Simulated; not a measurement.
# Cs2Zr2Cu2Se6, a composed functional: a self-consistent calculation at fixed positions

Program: an electronic-structure code (development build), plane waves with its own PAW datasets. The cell is strained, with displaced atoms. It was generated, and needn't be a real material.

## Input

Lengths are in Å, energies in eV and positions fractional. Keys for the starting density, mixing and convergence are left out.

```yaml
crystal:
  lattice:
    - [3.94996, -0.006684, 0.06814]
    - [1.988545, -7.871915, 0.010946]
    - [-0.178338, -0.029822, -10.326643]
  atoms:
    - { symbol: Cs, position: [0.760136, 0.50548, 0.738757] }
    - { symbol: Cs, position: [0.274987, 0.488567, 0.247162] }
    - { symbol: Zr, position: [0.980397, 0.003323, 0.010854] }
    - { symbol: Zr, position: [0.040696, 0.989078, 0.507207] }
    - { symbol: Cu, position: [0.44222, 0.057814, 0.743108] }
    - { symbol: Cu, position: [0.559063, 0.93632, 0.236066] }
    - { symbol: Se, position: [0.348205, 0.221252, 0.964217] }
    - { symbol: Se, position: [0.59135, 0.792535, 0.472544] }
    - { symbol: Se, position: [0.639381, 0.767707, 0.050494] }
    - { symbol: Se, position: [0.377566, 0.217236, 0.560949] }
    - { symbol: Se, position: [0.005232, 0.891301, 0.756512] }
    - { symbol: Se, position: [0.923228, 0.104907, 0.247153] }
kpoints:
  mp_grid: { grid: [5, 3, 2], shift: [0.5, 0.0, 0.5] }
magnetization:
  spin_polarized: false
scf:
  occupations: { method: fermi_dirac }
  lower_state_search: "off"
hamiltonian:
  pseudopotentials: { kind: paw }
  xc: { exchange: r2scan, correlation: pbe }
basis:
  ecutwfc: 500
```

## Result

- Free energy: -65902.5903 eV per cell, -5491.8825 eV per atom (its zero depends on the PAW datasets)
- Energy extrapolated to zero smearing: -65902.5897 eV per cell
- Valence electrons: 176
- k-points at the start of the run: 15
- Spin: not polarised

Electrons near each atom are the smooth valence density's integral over a sphere (radii in Å: Cs 1.40, Zr 1.40, Cu 1.40, Se 1.40). The spheres may overlap, only waves up to 11 Å⁻¹ are summed, and the values aren't ionic charges.

| Atom | Electrons |
|---|---|
| Cs 1 | 6.71 |
| Cs 2 | 6.70 |
| Zr 3 | 9.93 |
| Zr 4 | 9.99 |
| Cu 5 | 18.80 |
| Cu 6 | 18.74 |
| Se 7 | 15.20 |
| Se 8 | 15.29 |
| Se 9 | 15.22 |
| Se 10 | 15.27 |
| Se 11 | 15.30 |
| Se 12 | 15.38 |

Long-wave Fourier components of the smooth valence density, as its integral over the cell times exp(-iG·r), in electrons:

| h k l | d, Å | Re | Im |
|---|---|---|---|
| 0 0 1 | 10.322 | 1.50 | 1.55 |
| 0 1 0 | 7.868 | 74.9 | 1.04 |
| 0 1 1 | 6.276 | 9.03 | -0.22 |
| 0 1 -1 | 6.240 | -10.5 | -0.96 |
| 0 0 2 | 5.161 | -8.81 | -14.1 |
| 0 1 2 | 4.327 | -16.5 | -3.66 |
| 0 1 -2 | 4.304 | -16.3 | 6.37 |
| 0 2 0 | 3.934 | 6.06 | 1.75 |
| 1 1 0 | 3.833 | -36.7 | 1.32 |
| 1 0 0 | 3.826 | -27.0 | 2.01 |
| 0 2 1 | 3.683 | 2.00 | -3.90 |
| 0 2 -1 | 3.669 | -4.62 | -1.71 |
| 1 1 -1 | 3.631 | 6.77 | 7.75 |
| 1 0 -1 | 3.629 | -14.7 | 2.34 |

This state isn't known to be the ground state.
